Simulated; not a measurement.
# H4O4Pb4Br4, r2SCAN: a self-consistent calculation at fixed positions

Program: an electronic-structure code (development build), plane waves with its own PAW datasets. The cell is disordered. It was generated, and needn't be a real material.

## Input

Lengths are in Å, energies in eV and positions fractional. Keys for the starting density, mixing and convergence are left out.

```yaml
crystal:
  lattice:
    - [6.112589, 0.635637, 0.128682]
    - [-0.38895, 6.886634, 0.52407]
    - [0.050417, 0.102831, 7.568931]
  atoms:
    - { symbol: H, position: [0.295842, 0.455191, 0.861534] }
    - { symbol: H, position: [0.3572, 0.885258, 0.630308] }
    - { symbol: H, position: [0.0073, 0.824011, 0.23426] }
    - { symbol: H, position: [0.680969, 0.152323, 0.061205] }
    - { symbol: O, position: [0.976804, 0.192551, 0.305925] }
    - { symbol: O, position: [0.289005, 0.736604, 0.855791] }
    - { symbol: O, position: [0.825868, 0.566171, 0.427066] }
    - { symbol: O, position: [0.616161, 0.614204, 0.789281] }
    - { symbol: Pb, position: [0.272267, 0.076853, 0.034556] }
    - { symbol: Pb, position: [0.013375, 0.304903, 0.685541] }
    - { symbol: Pb, position: [0.518384, 0.29285, 0.607486] }
    - { symbol: Pb, position: [0.635571, 0.933013, 0.348916] }
    - { symbol: Br, position: [0.924331, 0.850284, 0.699996] }
    - { symbol: Br, position: [0.232554, 0.658555, 0.44618] }
    - { symbol: Br, position: [0.987932, 0.483694, 0.060299] }
    - { symbol: Br, position: [0.505372, 0.564903, 0.124954] }
kpoints:
  mp_grid: { grid: [3, 3, 3], shift: [0.5, 0.5, 0.5] }
magnetization:
  spin_polarized: false
scf:
  occupations: { method: fermi_dirac, width: 0.0254 }
  lower_state_search: "off"
hamiltonian:
  pseudopotentials: { kind: paw }
  xc: r2scan
basis:
  ecutwfc: 500
```

## Result

- Free energy: -61170.3702 eV per cell, -3823.1481 eV per atom (its zero depends on the PAW datasets)
- Energy extrapolated to zero smearing: -61170.3546 eV per cell
- Valence electrons: 112
- k-points at the start of the run: 14
- Spin: not polarised

Electrons near each atom are the smooth valence density's integral over a sphere (radii in Å: H 0.66, O 0.95, Pb 1.40, Br 1.40). The spheres may overlap, only waves up to 11 Å⁻¹ are summed, and the values aren't ionic charges.

| Atom | Electrons |
|---|---|
| H 1 | 0.45 |
| H 2 | 0.43 |
| H 3 | 0.46 |
| H 4 | 0.51 |
| O 5 | 5.30 |
| O 6 | 5.25 |
| O 7 | 5.32 |
| O 8 | 5.24 |
| Pb 9 | 11.74 |
| Pb 10 | 11.82 |
| Pb 11 | 11.82 |
| Pb 12 | 11.76 |
| Br 13 | 5.92 |
| Br 14 | 5.92 |
| Br 15 | 5.86 |
| Br 16 | 5.84 |

Long-wave Fourier components of the smooth valence density, as its integral over the cell times exp(-iG·r), in electrons:

| h k l | d, Å | Re | Im |
|---|---|---|---|
| 0 0 1 | 7.537 | -8.55 | 5.75 |
| 0 1 0 | 6.883 | -3.95 | -5.31 |
| 1 0 0 | 6.138 | -1.11 | -1.17 |
| 0 1 1 | 5.320 | 8.83 | -7.77 |
| 0 1 -1 | 4.874 | -2.33 | 13.8 |
| 1 0 1 | 4.818 | 5.41 | -14.8 |
| 1 0 -1 | 4.703 | -5.68 | -19.2 |
| 1 1 0 | 4.690 | -6.50 | -11.8 |
| 1 -1 0 | 4.479 | -0.63 | 3.30 |
| 1 1 1 | 4.130 | 0.20 | -6.09 |
| 1 -1 -1 | 3.918 | -2.66 | -9.58 |
| 1 1 -1 | 3.849 | 0.21 | -22.2 |
| 1 -1 1 | 3.786 | 10.0 | -1.75 |
| 0 0 2 | 3.769 | -2.85 | -3.45 |

This state isn't known to be the ground state.
